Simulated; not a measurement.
# Te2Cu2Na2, a composed functional: a self-consistent calculation at fixed positions

Program: an electronic-structure code (development build), plane waves with its own PAW datasets. The cell is a crystal's, with a point defect. It was generated, and needn't be a real material.

## Input

Lengths are in Å, energies in eV and positions fractional. Keys for the starting density, mixing and convergence are left out.

```yaml
crystal:
  lattice:
    - [4.344624, 0.027973, 0.079659]
    - [0.027973, 4.427248, -0.058958]
    - [0.129309, -0.095706, 7.242321]
  atoms:
    - { symbol: Te, position: [0.845438, 0.242566, 0.545132] }
    - { symbol: Cu, position: [0.249696, 0.70986, 0.528621], spin: 1.0 }
    - { symbol: Na, position: [0.229772, 0.284629, 0.173878] }
    - { symbol: Na, position: [0.732632, 0.785729, 0.787002] }
    - { symbol: Te, position: [0.234546, 0.269096, 0.71982] }
    - { symbol: Cu, position: [0.729932, 0.728779, 0.235595], spin: 1.0 }
kpoints:
  mp_grid: { grid: [3, 2, 2], shift: [0, 0, 0] }
magnetization:
  spin_polarized: true
scf:
  occupations: { method: methfessel_paxton, width: 0.0309 }
hamiltonian:
  pseudopotentials: { kind: paw }
  xc: { exchange: pbe, correlation: pbe, exx: { coeff: 0.161 } }
basis:
  ecutwfc: 420
```

## Result

The hybrid ran on the mesh above. Its free energy and density were then corrected to a 4×4×3 mesh, by adding the change that a PBE run showed between the two meshes.

- Free energy: -30180.7321 eV per cell, -5030.1220 eV per atom (its zero depends on the PAW datasets)
- Valence electrons: 88
- k-points at the start of the run: 8
- Spin: collinear
- Total spin moment of the cell: about 0.2 μB

Electrons near each atom are the smooth valence density's integral over a sphere (radii in Å: Te 1.40, Cu 1.40, Na 1.40). The spheres may overlap, only waves up to 11 Å⁻¹ are summed, and the values aren't ionic charges. The spin moments are the program's own, from other spheres that don't overlap.

| Atom | Electrons | Spin moment, μB |
|---|---|---|
| Te 1 | 14.73 | 0.02 |
| Cu 2 | 18.55 | 0.05 |
| Na 3 | 8.24 | 0.01 |
| Na 4 | 8.40 | 0.01 |
| Te 5 | 14.77 | 0.01 |
| Cu 6 | 18.16 | 0.01 |

Long-wave Fourier components of the smooth valence density, as the integral over the cell of the density times exp(-iG·r), in electrons:

| h k l | d, Å | Re | Im |
|---|---|---|---|
| 0 0 1 | 7.237 | -26.8 | 3.97 |
| 0 1 0 | 4.426 | -7.25 | 8.50 |
| 1 0 0 | 4.342 | 6.03 | -2.17 |
| 0 1 -1 | 3.822 | -10.9 | -5.75 |
| 1 0 1 | 3.785 | 7.42 | 11.9 |
| 0 1 1 | 3.731 | 16.9 | 0.56 |
| 1 0 -1 | 3.665 | -19.5 | 5.45 |
| 0 0 2 | 3.618 | -12.3 | -20.9 |
| 1 1 0 | 3.121 | -14.8 | -3.65 |
| 1 -1 0 | 3.079 | 14.8 | 16.0 |
| 1 -1 1 | 2.880 | 20.1 | -17.2 |
| 1 1 1 | 2.873 | -28.5 | 10.0 |
| 1 1 -1 | 2.858 | -21.5 | -7.93 |
| 0 1 -2 | 2.839 | 8.03 | -5.82 |

This state isn't known to be the ground state. The atoms' spin moments are those before the correction to the finer mesh.
